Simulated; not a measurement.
# P8W4As, PBE: a self-consistent calculation at fixed positions

Program: an electronic-structure code (development build), plane waves with its own PAW datasets. The cell is a crystal's, with a point defect. It was generated, and needn't be a real material.

## Input

Lengths are in Å, energies in eV and positions fractional. Keys for the starting density, mixing and convergence are left out.

```yaml
crystal:
  lattice:
    - [3.329104, 0.015428, 5.44988]
    - [1.598129, -5.839486, 0.02496]
    - [3.205501, 0.024868, -5.37122]
  atoms:
    - { symbol: P, position: [0.244395, 0.1164, 0.117368] }
    - { symbol: P, position: [0.777701, 0.143224, 0.64848] }
    - { symbol: P, position: [0.0724, 0.869088, 0.488203] }
    - { symbol: P, position: [0.56153, 0.887167, 0.956275] }
    - { symbol: P, position: [0.034949, 0.37349, 0.264376] }
    - { symbol: P, position: [0.527904, 0.39123, 0.717806] }
    - { symbol: P, position: [0.014471, 0.599451, 0.750388] }
    - { symbol: P, position: [0.50331, 0.6053, 0.193016] }
    - { symbol: W, position: [0.030308, 0.810697, 0.054561] }
    - { symbol: W, position: [0.529018, 0.818207, 0.512393] }
    - { symbol: W, position: [0.236971, 0.156606, 0.753612] }
    - { symbol: W, position: [0.725146, 0.189821, 0.220215] }
    - { symbol: As, position: [0.279511, 0.43603, 0.046504] }
kpoints:
  mp_grid: { grid: [3, 3, 4], shift: [0.5, 0.0, 0.0] }
magnetization:
  spin_polarized: false
scf:
  occupations: { method: fermi_dirac }
  lower_state_search: "off"
hamiltonian:
  pseudopotentials: { kind: paw }
  xc: pbe
basis:
  ecutwfc: 420
```

## Result

- Free energy: -52430.6050 eV per cell, -4033.1235 eV per atom (its zero depends on the PAW datasets)
- Energy extrapolated to zero smearing: -52430.4877 eV per cell
- Valence electrons: 111
- k-points at the start of the run: 19
- Spin: not polarised

Electrons near each atom are the smooth valence density's integral over a sphere (radii in Å: P 1.39, W 1.40, As 1.40). The spheres may overlap, only waves up to 11 Å⁻¹ are summed, and the values aren't ionic charges.

| Atom | Electrons |
|---|---|
| P 1 | 5.70 |
| P 2 | 4.74 |
| P 3 | 4.72 |
| P 4 | 5.08 |
| P 5 | 4.71 |
| P 6 | 4.54 |
| P 7 | 5.63 |
| P 8 | 5.73 |
| W 9 | 12.51 |
| W 10 | 12.28 |
| W 11 | 12.94 |
| W 12 | 12.59 |
| As 13 | 16.14 |

Long-wave Fourier components of the smooth valence density, as its integral over the cell times exp(-iG·r), in electrons:

| h k l | d, Å | Re | Im |
|---|---|---|---|
| 0 1 0 | 5.849 | 6.67 | -5.12 |
| 1 0 0 | 5.505 | -2.66 | -13.7 |
| 1 0 -1 | 5.409 | 0.40 | -14.3 |
| 0 0 1 | 5.400 | 14.8 | -5.11 |
| 1 1 0 | 4.556 | -1.30 | 10.1 |
| 0 1 1 | 4.490 | -9.89 | -1.66 |
| 1 1 -1 | 3.975 | -6.87 | 36.0 |
| 1 -1 -1 | 3.967 | 0.52 | -15.6 |
| 1 -1 0 | 3.621 | 4.60 | 7.05 |
| 0 1 -1 | 3.594 | -9.19 | -9.33 |
| 2 0 -1 | 3.162 | -10.3 | 2.30 |
| 1 0 1 | 3.156 | 16.8 | -13.6 |
| 1 1 1 | 3.136 | 10.4 | 7.35 |
| 1 0 -2 | 3.102 | 0.10 | -7.46 |

This state isn't known to be the ground state.
